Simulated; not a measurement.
# SnSe4Cu2ZnNd2Cl2O4H4, PBE: a self-consistent calculation at fixed positions

Program: an electronic-structure code (development build), plane waves with its own PAW datasets. The cell is a stack of two films. It was generated, and needn't be a real material.

## Input

Lengths are in Å, energies in eV and positions fractional. Keys for the starting density, mixing and convergence are left out.

```yaml
crystal:
  lattice:
    - [5.719631, 0.004698, 0.028525]
    - [2.670226, 6.133629, -0.033497]
    - [0.047273, -0.073167, 9.835118]
  atoms:
    - { symbol: Sn, position: [0.949948, 0.05476, 0.161115] }
    - { symbol: Se, position: [0.044263, 0.353696, 0.227637] }
    - { symbol: Se, position: [0.348923, 0.750423, 0.089015] }
    - { symbol: Se, position: [0.429159, 0.560844, 0.468809] }
    - { symbol: Se, position: [0.738489, 0.944939, 0.355745] }
    - { symbol: Cu, position: [0.624807, 0.658221, 0.285029] }
    - { symbol: Cu, position: [0.239688, 0.463382, 0.029984] }
    - { symbol: Zn, position: [0.362356, 0.242336, 0.403925] }
    - { symbol: Nd, position: [0.797125, 0.381886, 0.636577] }
    - { symbol: Nd, position: [0.169167, 0.660066, 0.839348] }
    - { symbol: Cl, position: [0.727812, 0.079272, 0.834631] }
    - { symbol: Cl, position: [0.243593, 0.952891, 0.633413] }
    - { symbol: O, position: [0.574735, 0.604219, 0.842276] }
    - { symbol: O, position: [0.379095, 0.453585, 0.639658] }
    - { symbol: H, position: [0.603142, 0.744026, 0.843569] }
    - { symbol: H, position: [0.369588, 0.294966, 0.636376] }
    - { symbol: O, position: [0.050118, 0.36641, 0.842387] }
    - { symbol: O, position: [0.909509, 0.691318, 0.643816] }
    - { symbol: H, position: [0.183482, 0.219506, 0.848521] }
    - { symbol: H, position: [0.765284, 0.838651, 0.641578] }
kpoints:
  mp_grid: { grid: [4, 3, 2], shift: [0.0, 0.0, 0.5] }
magnetization:
  spin_polarized: false
scf:
  occupations: { method: fermi_dirac }
  lower_state_search: "off"
hamiltonian:
  pseudopotentials: { kind: paw }
  xc: pbe
basis:
  ecutwfc: 420
```

## Result

- Free energy: -63627.1030 eV per cell, -3181.3551 eV per atom (its zero depends on the PAW datasets)
- Energy extrapolated to zero smearing: -63626.4724 eV per cell
- Valence electrons: 198
- k-points at the start of the run: 12
- Spin: not polarised

Electrons near each atom are the smooth valence density's integral over a sphere (radii in Å: Sn 1.40, Se 1.40, Cu 1.40, Zn 1.40, Nd 1.40, Cl 1.28, O 0.95, H 0.66). The spheres may overlap, only waves up to 11 Å⁻¹ are summed, and the values aren't ionic charges.

| Atom | Electrons |
|---|---|
| Sn 1 | 12.43 |
| Se 2 | 15.23 |
| Se 3 | 15.21 |
| Se 4 | 15.44 |
| Se 5 | 15.14 |
| Cu 6 | 18.62 |
| Cu 7 | 18.73 |
| Zn 8 | 11.39 |
| Nd 9 | 11.63 |
| Nd 10 | 11.82 |
| Cl 11 | 6.22 |
| Cl 12 | 6.21 |
| O 13 | 5.81 |
| O 14 | 5.85 |
| H 15 | 0.95 |
| H 16 | 0.80 |
| O 17 | 5.81 |
| O 18 | 5.79 |
| H 19 | 1.03 |
| H 20 | 0.97 |

Long-wave Fourier components of the smooth valence density, as its integral over the cell times exp(-iG·r), in electrons:

| h k l | d, Å | Re | Im |
|---|---|---|---|
| 0 0 1 | 9.834 | -1.47 | -24.5 |
| 0 1 0 | 6.131 | -42.2 | 13.0 |
| 1 0 0 | 5.242 | -7.50 | -15.7 |
| 0 1 -1 | 5.238 | -6.81 | 16.8 |
| 0 1 1 | 5.168 | -2.61 | -4.94 |
| 1 1 0 | 5.123 | 9.92 | 2.85 |
| 0 0 2 | 4.917 | -15.1 | 0.96 |
| 1 0 1 | 4.655 | 28.5 | -20.0 |
| 1 0 -1 | 4.597 | 15.7 | -33.9 |
| 1 1 1 | 4.547 | -7.31 | 14.9 |
| 1 1 -1 | 4.540 | 18.3 | -7.62 |
| 0 1 -2 | 3.864 | -8.51 | -4.94 |
| 0 1 2 | 3.808 | -15.5 | 2.89 |
| 1 0 2 | 3.613 | -37.2 | -57.4 |

This state isn't known to be the ground state.
